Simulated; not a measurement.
# IrO6Zr2Sr, r2SCAN with spin-orbit coupling: a self-consistent calculation at fixed positions

Program: an electronic-structure code (development build), plane waves with its own PAW datasets. The cell is a known structure type with other elements put in, at an estimated volume. It was generated, and needn't be a real material.

## Input

Lengths are in Å, energies in eV and positions fractional. Keys for the starting density, mixing and convergence are left out.

```yaml
crystal:
  lattice:
    - [5.498492, 0.0, 0.0]
    - [2.709255, 4.784701, 0.0]
    - [2.709255, 1.579359, 4.516521]
  atoms:
    - { symbol: Ir, position: [0.5, 0.5, 0.5] }
    - { symbol: O, position: [0.7222, 0.7222, 0.2747] }
    - { symbol: O, position: [0.2747, 0.7222, 0.7222] }
    - { symbol: O, position: [0.7222, 0.2747, 0.7222] }
    - { symbol: O, position: [0.2778, 0.2778, 0.7253] }
    - { symbol: O, position: [0.2778, 0.7253, 0.2778] }
    - { symbol: O, position: [0.7253, 0.2778, 0.2778] }
    - { symbol: Zr, position: [0.2505, 0.2505, 0.2505] }
    - { symbol: Zr, position: [0.7495, 0.7495, 0.7495] }
    - { symbol: Sr, position: [0.0, 0.0, 0.0] }
kpoints:
  mp_grid: { grid: [4, 4, 4], shift: [0.0, 0.0, 0.0] }
magnetization:
  noncollinear: true
  spin_orbit: true
scf:
  occupations: { method: cold, width: 0.1418 }
hamiltonian:
  pseudopotentials: { kind: paw_fr }
  xc: r2scan
basis:
  ecutwfc: 500
```

## Result

- Free energy: -27259.6018 eV per cell, -2725.9602 eV per atom (its zero depends on the PAW datasets)
- Energy extrapolated to zero smearing: -27259.5987 eV per cell
- Valence electrons: 87
- k-points at the start of the run: 13
- Spin: spinor wavefunctions, with every site's spin moment under 0.01 μB

Electrons near each atom are the smooth valence density's integral over a sphere (radii in Å: Ir 1.40, O 0.95, Zr 1.40, Sr 1.40). The spheres may overlap, only waves up to 11 Å⁻¹ are summed, and the values aren't ionic charges.

| Atom | Electrons |
|---|---|
| Ir 1 | 19.85 |
| O 2 | 5.94 |
| O 3 | 5.94 |
| O 4 | 5.94 |
| O 5 | 5.94 |
| O 6 | 5.94 |
| O 7 | 5.94 |
| Zr 8 | 9.59 |
| Zr 9 | 9.59 |
| Sr 10 | 8.89 |

Long-wave Fourier components of the smooth valence density, as its integral over the cell times exp(-iG·r), in electrons:

| h k l | d, Å | Re | Im |
|---|---|---|---|
| 0 1 0 | 4.516 | -11.4 | 0.00 |
| 0 0 1 | 4.516 | -11.4 | 0.00 |
| 1 0 0 | 4.516 | -11.4 | 0.00 |
| 1 1 1 | 4.473 | -12.0 | 0.00 |
| 0 1 1 | 3.902 | 14.2 | 0.00 |
| 1 0 1 | 3.902 | 14.2 | 0.00 |
| 1 1 0 | 3.902 | 14.2 | 0.00 |
| 1 -1 0 | 2.769 | 16.2 | 0.00 |
| 0 1 -1 | 2.769 | 16.2 | 0.00 |
| 1 0 -1 | 2.769 | 16.2 | 0.00 |
| 1 1 2 | 2.749 | 16.3 | 0.00 |
| 1 2 1 | 2.749 | 16.3 | 0.00 |
| 2 1 1 | 2.749 | 16.3 | 0.00 |
| 1 -1 1 | 2.361 | -2.90 | 0.00 |

A later search on this cell and these settings reached a state 1.2 meV per atom lower, so the state above isn't the ground state.
